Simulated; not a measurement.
# Re4B4, a composed functional: a self-consistent calculation at fixed positions

Program: an electronic-structure code (development build), plane waves with its own PAW datasets. The cell is a known structure type with other elements put in, at an estimated volume. It was generated, and needn't be a real material.

## Input

Lengths are in Å, energies in eV and positions fractional. Keys for the starting density, mixing and convergence are left out.

```yaml
crystal:
  lattice:
    - [4.172794, 0.0, 0.0]
    - [0.0, 4.172794, 0.0]
    - [0.0, 0.0, 4.172794]
  atoms:
    - { symbol: Re, position: [0.14, 0.14, 0.14] }
    - { symbol: Re, position: [0.36, 0.86, 0.64] }
    - { symbol: Re, position: [0.64, 0.36, 0.86] }
    - { symbol: Re, position: [0.86, 0.64, 0.36] }
    - { symbol: B, position: [0.84, 0.84, 0.84] }
    - { symbol: B, position: [0.66, 0.16, 0.34] }
    - { symbol: B, position: [0.34, 0.66, 0.16] }
    - { symbol: B, position: [0.16, 0.34, 0.66] }
kpoints:
  mp_grid: { grid: [3, 3, 3], shift: [0, 0, 0] }
magnetization:
  spin_polarized: false
scf:
  occupations: { method: fermi_dirac }
hamiltonian:
  pseudopotentials: { kind: paw }
  xc: { exchange: pbesol, correlation: pbesol, exx: { coeff: 0.21 } }
basis:
  ecutwfc: 420
```

## Result

The hybrid ran on the mesh above. Its free energy and density were then corrected to a 4×4×4 mesh, by adding the change that a PBEsol run showed between the two meshes.

- Free energy: -43678.0127 eV per cell, -5459.7516 eV per atom (its zero depends on the PAW datasets)
- Valence electrons: 72
- k-points at the start of the run: 4
- Spin: not polarised

Electrons near each atom are the smooth valence density's integral over a sphere (radii in Å: Re 1.40, B 1.15). The spheres may overlap, only waves up to 11 Å⁻¹ are summed, and the values aren't ionic charges.

| Atom | Electrons |
|---|---|
| Re 1 | 14.85 |
| Re 2 | 14.85 |
| Re 3 | 14.85 |
| Re 4 | 14.85 |
| B 5 | 3.48 |
| B 6 | 3.48 |
| B 7 | 3.48 |
| B 8 | 3.48 |

Long-wave Fourier components of the smooth valence density, as its integral over the cell times exp(-iG·r), in electrons:

| h k l | d, Å | Re | Im |
|---|---|---|---|
| 0 1 1 | 2.951 | 0.00 | -13.5 |
| 0 1 -1 | 2.951 | 0.00 | -13.5 |
| 1 0 1 | 2.951 | 0.00 | -13.5 |
| 1 0 -1 | 2.951 | 0.00 | 13.5 |
| 1 1 0 | 2.951 | 0.00 | -13.5 |
| 1 -1 0 | 2.951 | 0.00 | -13.5 |
| 1 1 1 | 2.409 | 7.06 | 9.17 |
| 1 1 -1 | 2.409 | 7.06 | -9.17 |
| 1 -1 1 | 2.409 | 7.06 | -9.17 |
| 1 -1 -1 | 2.409 | 7.06 | 9.17 |
| 0 0 2 | 2.086 | -4.62 | 0.00 |
| 0 2 0 | 2.086 | -4.62 | 0.00 |
| 2 0 0 | 2.086 | -4.62 | 0.00 |
| 0 1 2 | 1.866 | 0.00 | -9.05 |

This state isn't known to be the ground state.
